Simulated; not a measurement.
# CrNi, PBE: a self-consistent calculation at fixed positions

Program: an electronic-structure code (development build), plane waves with its own PAW datasets. The cell is a known structure type with other elements put in, at an estimated volume, with no exact symmetry. It was generated, and needn't be a real material.

## Input

Lengths are in Å, energies in eV and positions fractional. Keys for the starting density, mixing and convergence are left out.

```yaml
crystal:
  lattice:
    - [2.44344997, -0.00814776, -0.05744448]
    - [-1.23747967, 2.14597097, 0.11109466]
    - [0.01434869, -0.14399052, 4.11437924]
  atoms:
    - { symbol: Cr, position: [0.30458517, 0.672317647, 0.231891989], spin: 2.62, spin_axis: [0.0, 0.0, 1.0] }
    - { symbol: Ni, position: [0.668530505, 0.337785555, 0.759408893], spin: 1.75, spin_axis: [0.86603, 0.0, -0.5] }
kpoints:
  mp_grid: { grid: [8, 8, 5], shift: [0.5, 0.5, 0.0] }
magnetization:
  noncollinear: true
  spin_orbit: false
scf:
  occupations: { method: fermi_dirac, width: 0.0376 }
hamiltonian:
  pseudopotentials: { kind: paw }
  xc: pbe
basis:
  ecutwfc: 420
```

## Result

The moments were held by a constraint that the input above leaves out: spin_locking {"lock_directions": true}.

- Free energy: -9217.1516 eV per cell, -4608.5758 eV per atom (its zero depends on the PAW datasets)
- Energy extrapolated to zero smearing: -9217.1468 eV per cell
- Valence electrons: 32
- k-points at the start of the run: 160
- Spin: spinor wavefunctions, with every site's spin moment under 0.01 μB

Electrons near each atom are the smooth valence density's integral over a sphere (radii in Å: Cr 1.40, Ni 1.38). The spheres may overlap, only waves up to 11 Å⁻¹ are summed, and the values aren't ionic charges.

| Atom | Electrons |
|---|---|
| Cr 1 | 14.10 |
| Ni 2 | 18.23 |

Long-wave Fourier components of the smooth valence density, as its integral over the cell times exp(-iG·r), in electrons:

| h k l | d, Å | Re | Im |
|---|---|---|---|
| 0 0 1 | 4.116 | 2.18 | 4.25 |
| 0 1 0 | 2.143 | -9.07 | -3.18 |
| 1 -1 0 | 2.133 | -10.0 | -4.43 |
| 1 0 0 | 2.112 | -7.65 | 3.00 |
| 0 0 2 | 2.058 | -17.2 | -0.27 |
| 1 -1 -1 | 1.909 | -14.0 | 0.71 |
| 0 1 1 | 1.904 | 13.3 | -2.23 |
| 0 1 -1 | 1.899 | -14.5 | 2.46 |
| 1 0 -1 | 1.891 | 13.8 | 2.67 |
| 1 -1 1 | 1.880 | 12.3 | -0.72 |
| 1 0 1 | 1.868 | -14.7 | -2.93 |
| 1 -1 -2 | 1.495 | 5.12 | 3.30 |
| 0 1 2 | 1.487 | 7.68 | 2.71 |
| 1 0 -2 | 1.486 | 6.92 | -2.51 |
